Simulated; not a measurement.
# CdBeO3, PBEsol: a self-consistent calculation at fixed positions

Program: an electronic-structure code (development build), plane waves with its own PAW datasets. The cell is a known structure type with other elements put in, at an estimated volume. It was generated, and needn't be a real material.

## Input

Lengths are in Å, energies in eV and positions fractional. Keys for the starting density, mixing and convergence are left out.

```yaml
crystal:
  lattice:
    - [3.574449, 0.0, 0.0]
    - [0.0, 3.574449, 0.0]
    - [0.0, 0.0, 3.574449]
  atoms:
    - { symbol: Cd, position: [0.0, 0.0, 0.0] }
    - { symbol: Be, position: [0.5, 0.5, 0.5] }
    - { symbol: O, position: [0.0, 0.0, 0.5] }
    - { symbol: O, position: [0.5, 0.0, 0.0] }
    - { symbol: O, position: [0.0, 0.5, 0.0] }
kpoints:
  mp_grid: { grid: [5, 5, 5], shift: [0.5, 0.5, 0.5] }
magnetization:
  spin_polarized: false
scf:
  occupations: { method: fermi_dirac, width: 0.048 }
  lower_state_search: "off"
hamiltonian:
  pseudopotentials: { kind: paw }
  xc: pbesol
basis:
  ecutwfc: 420
```

## Result

- Free energy: -9943.9582 eV per cell, -1988.7916 eV per atom (its zero depends on the PAW datasets)
- Energy extrapolated to zero smearing: -9943.9534 eV per cell
- Valence electrons: 40
- k-points at the start of the run: 10
- Spin: not polarised

Electrons near each atom are the smooth valence density's integral over a sphere (radii in Å: Cd 1.40, Be 1.31, O 0.95). The spheres may overlap, only waves up to 11 Å⁻¹ are summed, and the values aren't ionic charges.

| Atom | Electrons |
|---|---|
| Cd 1 | 21.94 |
| Be 2 | 0.91 |
| O 3 | 5.90 |
| O 4 | 5.90 |
| O 5 | 5.90 |

Long-wave Fourier components of the smooth valence density, as its integral over the cell times exp(-iG·r), in electrons:

| h k l | d, Å | Re | Im |
|---|---|---|---|
| 0 0 1 | 3.574 | 19.1 | 0.00 |
| 0 1 0 | 3.574 | 19.1 | 0.00 |
| 1 0 0 | 3.574 | 19.1 | 0.00 |
| 0 1 1 | 2.527 | 7.76 | 0.00 |
| 0 1 -1 | 2.527 | 7.76 | 0.00 |
| 1 0 1 | 2.527 | 7.76 | 0.00 |
| 1 0 -1 | 2.527 | 7.76 | 0.00 |
| 1 1 0 | 2.527 | 7.76 | 0.00 |
| 1 -1 0 | 2.527 | 7.76 | 0.00 |
| 1 1 1 | 2.064 | 0.13 | 0.00 |
| 1 1 -1 | 2.064 | 0.13 | 0.00 |
| 1 -1 1 | 2.064 | 0.13 | 0.00 |
| 1 -1 -1 | 2.064 | 0.13 | 0.00 |
| 0 0 2 | 1.787 | 15.5 | 0.00 |

This state isn't known to be the ground state.
